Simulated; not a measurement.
# Pb2Se2, BLYP: a self-consistent calculation at fixed positions

Program: an electronic-structure code (development build), plane waves with its own PAW datasets. The cell is a known structure type with other elements put in, at an estimated volume. It was generated, and needn't be a real material.

## Input

Lengths are in Å, energies in eV and positions fractional. Keys for the starting density, mixing and convergence are left out.

```yaml
crystal:
  lattice:
    - [0.0, 5.421957, 0.0]
    - [5.421957, 0.0, 0.0]
    - [2.710978, 2.710978, -6.828419]
  atoms:
    - { symbol: Pb, position: [0.5, 0.5, 0.0] }
    - { symbol: Pb, position: [0.25, 0.75, 0.5] }
    - { symbol: Se, position: [0.0, 0.0, 0.0] }
    - { symbol: Se, position: [0.75, 0.25, 0.5] }
kpoints:
  mp_grid: { grid: [4, 4, 3], shift: [0.5, 0.5, 0.5] }
magnetization:
  spin_polarized: false
scf:
  occupations: { method: methfessel_paxton, width: 0.0166 }
  lower_state_search: "off"
hamiltonian:
  pseudopotentials: { kind: paw }
  xc: blyp
basis:
  ecutwfc: 420
```

## Result

- Free energy: -34827.8585 eV per cell, -8706.9646 eV per atom (its zero depends on the PAW datasets)
- Energy extrapolated to zero smearing: -34827.8585 eV per cell
- Valence electrons: 60
- k-points at the start of the run: 16
- Spin: not polarised

Electrons near each atom are the smooth valence density's integral over a sphere (radii in Å: Pb 1.40, Se 1.40). The spheres may overlap, only waves up to 11 Å⁻¹ are summed, and the values aren't ionic charges.

| Atom | Electrons |
|---|---|
| Pb 1 | 11.69 |
| Pb 2 | 11.69 |
| Se 3 | 14.65 |
| Se 4 | 14.65 |

Long-wave Fourier components of the smooth valence density, as its integral over the cell times exp(-iG·r), in electrons:

| h k l | d, Å | Re | Im |
|---|---|---|---|
| 0 1 0 | 5.039 | 3.26 | -3.26 |
| 0 1 1 | 5.039 | 3.26 | 3.26 |
| 1 0 0 | 5.039 | 3.26 | 3.26 |
| 1 0 1 | 5.039 | 3.26 | -3.26 |
| 0 1 2 | 3.486 | 3.37 | -3.37 |
| 0 1 -1 | 3.486 | 3.36 | 3.36 |
| 1 0 2 | 3.486 | 3.37 | 3.37 |
| 1 0 -1 | 3.486 | 3.36 | -3.36 |
| 0 0 2 | 3.414 | 40.1 | 0.00 |
| 1 1 0 | 3.343 | 39.5 | 0.00 |
| 1 1 2 | 3.343 | 39.5 | 0.00 |
| 1 -1 1 | 3.343 | 39.5 | 0.00 |
| 1 -1 -1 | 3.343 | 39.5 | 0.00 |
| 0 2 1 | 2.711 | 33.4 | 0.00 |

This state isn't known to be the ground state.
